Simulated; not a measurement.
# NaO2Rh, PBE +U: a self-consistent calculation at fixed positions

Program: an electronic-structure code (development build), plane waves with its own PAW datasets. The cell is strained, with displaced atoms. It was generated, and needn't be a real material.

## Input

Lengths are in Å, energies in eV and positions fractional. Keys for the starting density, mixing and convergence are left out.

```yaml
crystal:
  lattice:
    - [3.194666, -0.032802, -0.056585]
    - [-1.62574, 2.601851, 0.025055]
    - [-0.075626, -1.729877, 5.098248]
  atoms:
    - { symbol: Na, position: [0.984789, 0.040329, 0.022425] }
    - { symbol: O, position: [0.225816, 0.48948, 0.713984] }
    - { symbol: O, position: [0.815084, 0.55385, 0.323189] }
    - { symbol: Rh, position: [0.505752, 0.02319, 0.515592] }
kpoints:
  mp_grid: { grid: [7, 7, 4], shift: [0.5, 0.0, 0.5] }
magnetization:
  spin_polarized: true
scf:
  occupations: { method: fermi_dirac }
hamiltonian:
  pseudopotentials: { kind: paw }
  xc: pbe
  hubbard:
    projectors: all-electron-ortho-atomic
    sites: [{ species: Rh, l: d, u: 2.41, j: 0.96 }]
    double_counting: amf
basis:
  ecutwfc: 420
```

## Result

- Free energy: -9023.7568 eV per cell, -2255.9392 eV per atom (its zero depends on the PAW datasets)
- Energy extrapolated to zero smearing: -9023.7567 eV per cell
- Valence electrons: 38
- k-points at the start of the run: 98
- Spin: collinear, with every site's spin moment under 0.01 μB

Electrons near each atom are the smooth valence density's integral over a sphere (radii in Å: Na 1.40, O 0.95, Rh 1.40). The spheres may overlap, only waves up to 11 Å⁻¹ are summed, and the values aren't ionic charges.

| Atom | Electrons |
|---|---|
| Na 1 | 8.55 |
| O 2 | 5.72 |
| O 3 | 5.76 |
| Rh 4 | 16.87 |

Eigenvalues of the Hubbard occupation matrices (spin up; spin down):

- Rh 4 4d: 0.41 0.43 0.98 0.98 0.99; 0.41 0.43 0.98 0.98 0.99

Long-wave Fourier components of the smooth valence density, as the integral over the cell of the density times exp(-iG·r), in electrons:

| h k l | d, Å | Re | Im |
|---|---|---|---|
| 0 0 1 | 5.094 | -9.94 | 0.71 |
| 1 -1 0 | 2.713 | -4.35 | 1.13 |
| 1 0 0 | 2.636 | -1.00 | 0.68 |
| 1 0 -1 | 2.564 | 7.29 | 2.13 |
| 1 -1 1 | 2.557 | 8.02 | 2.19 |
| 0 1 -1 | 2.550 | -1.90 | -0.29 |
| 0 0 2 | 2.547 | 8.84 | -2.06 |
| 0 1 0 | 2.446 | 7.13 | -1.78 |
| 1 -1 -1 | 2.260 | 19.6 | 5.20 |
| 1 0 1 | 2.167 | 18.4 | -2.59 |
| 0 1 -2 | 2.144 | 18.8 | 1.10 |
| 1 0 -2 | 2.053 | 0.51 | 1.13 |
| 1 -1 2 | 2.012 | 2.62 | 0.02 |
| 0 1 1 | 1.971 | 1.40 | -1.18 |

This state isn't known to be the ground state.
